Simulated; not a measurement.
# PdSb2, PBE: a self-consistent calculation at fixed positions

Program: an electronic-structure code (development build), plane waves with its own PAW datasets. The cell is a known structure type with other elements put in, then strained and with its atoms displaced. It was generated, and needn't be a real material.

## Input

Lengths are in Å, energies in eV and positions fractional. Keys for the starting density, mixing and convergence are left out.

```yaml
crystal:
  lattice:
    - [-0.015708, 3.122349, 3.122914]
    - [3.279902, -0.093791, 3.200997]
    - [3.216346, 3.136876, -0.030235]
  atoms:
    - { symbol: Pd, position: [0.983024, 0.014764, 0.956042] }
    - { symbol: Sb, position: [0.293233, 0.311027, 0.182151] }
    - { symbol: Sb, position: [0.823266, 0.723119, 0.683122] }
kpoints:
  mp_grid: { grid: [5, 5, 5], shift: [0.5, 0.5, 0.0] }
magnetization:
  spin_polarized: false
scf:
  occupations: { method: fermi_dirac }
  lower_state_search: "off"
hamiltonian:
  pseudopotentials: { kind: paw }
  xc: pbe
basis:
  ecutwfc: 420
```

## Result

- Free energy: -19942.0720 eV per cell, -6647.3573 eV per atom (its zero depends on the PAW datasets)
- Energy extrapolated to zero smearing: -19942.0623 eV per cell
- Valence electrons: 48
- k-points at the start of the run: 63
- Spin: not polarised

Electrons near each atom are the smooth valence density's integral over a sphere (radii in Å: Pd 1.40, Sb 1.40). The spheres may overlap, only waves up to 11 Å⁻¹ are summed, and the values aren't ionic charges.

| Atom | Electrons |
|---|---|
| Pd 1 | 17.56 |
| Sb 2 | 13.19 |
| Sb 3 | 13.18 |

Long-wave Fourier components of the smooth valence density, as its integral over the cell times exp(-iG·r), in electrons:

| h k l | d, Å | Re | Im |
|---|---|---|---|
| 0 1 0 | 3.789 | 7.89 | -0.65 |
| 0 0 1 | 3.692 | 13.0 | 3.68 |
| 1 0 0 | 3.666 | 15.1 | 0.74 |
| 1 1 1 | 3.643 | 16.3 | 3.63 |
| 0 1 1 | 3.255 | -5.10 | -3.39 |
| 1 1 0 | 3.175 | -4.07 | 8.48 |
| 1 0 1 | 3.174 | -7.13 | 3.49 |
| 1 -1 0 | 2.301 | 21.1 | -1.46 |
| 1 2 1 | 2.289 | 20.8 | -0.15 |
| 0 1 -1 | 2.284 | 19.6 | -9.80 |
| 1 0 -1 | 2.257 | 18.0 | -10.9 |
| 1 1 2 | 2.245 | 19.6 | 9.46 |
| 2 1 1 | 2.208 | 19.8 | -1.97 |
| 0 2 1 | 1.982 | 13.1 | 1.89 |

This state isn't known to be the ground state.
